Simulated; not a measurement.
# ZnRh, a composed functional: a self-consistent calculation at fixed positions

Program: an electronic-structure code (development build), plane waves with its own PAW datasets. The cell is a known structure type with other elements put in, at an estimated volume. It was generated, and needn't be a real material.

## Input

Lengths are in Å, energies in eV and positions fractional. Keys for the starting density, mixing and convergence are left out.

```yaml
crystal:
  lattice:
    - [2.859039, 0.0, 0.0]
    - [0.0, 2.859039, 0.0]
    - [0.0, 0.0, 2.859039]
  atoms:
    - { symbol: Zn, position: [0.5, 0.5, 0.5] }
    - { symbol: Rh, position: [0.0, 0.0, 0.0] }
kpoints:
  mp_grid: { grid: [6, 6, 6], shift: [0.0, 0.0, 0.0] }
magnetization:
  spin_polarized: false
scf:
  occupations: { method: cold, width: 0.2624 }
  lower_state_search: "off"
hamiltonian:
  pseudopotentials: { kind: paw }
  xc: { exchange: rpw86, correlation: pbe }
basis:
  ecutwfc: 420
```

## Result

- Free energy: -9795.0055 eV per cell, -4897.5028 eV per atom (its zero depends on the PAW datasets)
- Energy extrapolated to zero smearing: -9795.0136 eV per cell
- Valence electrons: 29
- k-points at the start of the run: 20
- Spin: not polarised

Electrons near each atom are the smooth valence density's integral over a sphere (radii in Å: Zn 1.40, Rh 1.40). The spheres may overlap, only waves up to 11 Å⁻¹ are summed, and the values aren't ionic charges.

| Atom | Electrons |
|---|---|
| Zn 1 | 12.14 |
| Rh 2 | 16.64 |

Long-wave Fourier components of the smooth valence density, as its integral over the cell times exp(-iG·r), in electrons:

| h k l | d, Å | Re | Im |
|---|---|---|---|
| 0 0 1 | 2.859 | 2.08 | 0.00 |
| 0 1 0 | 2.859 | 2.08 | 0.00 |
| 1 0 0 | 2.859 | 2.08 | 0.00 |
| 0 1 1 | 2.022 | 13.2 | 0.00 |
| 0 1 -1 | 2.022 | 13.2 | 0.00 |
| 1 0 1 | 2.022 | 13.2 | 0.00 |
| 1 0 -1 | 2.022 | 13.2 | 0.00 |
| 1 1 0 | 2.022 | 13.2 | 0.00 |
| 1 -1 0 | 2.022 | 13.2 | 0.00 |
| 1 1 1 | 1.651 | -0.59 | 0.00 |
| 1 1 -1 | 1.651 | -0.59 | 0.00 |
| 1 -1 1 | 1.651 | -0.59 | 0.00 |
| 1 -1 -1 | 1.651 | -0.59 | 0.00 |
| 0 0 2 | 1.429 | 7.87 | 0.00 |

This state isn't known to be the ground state.
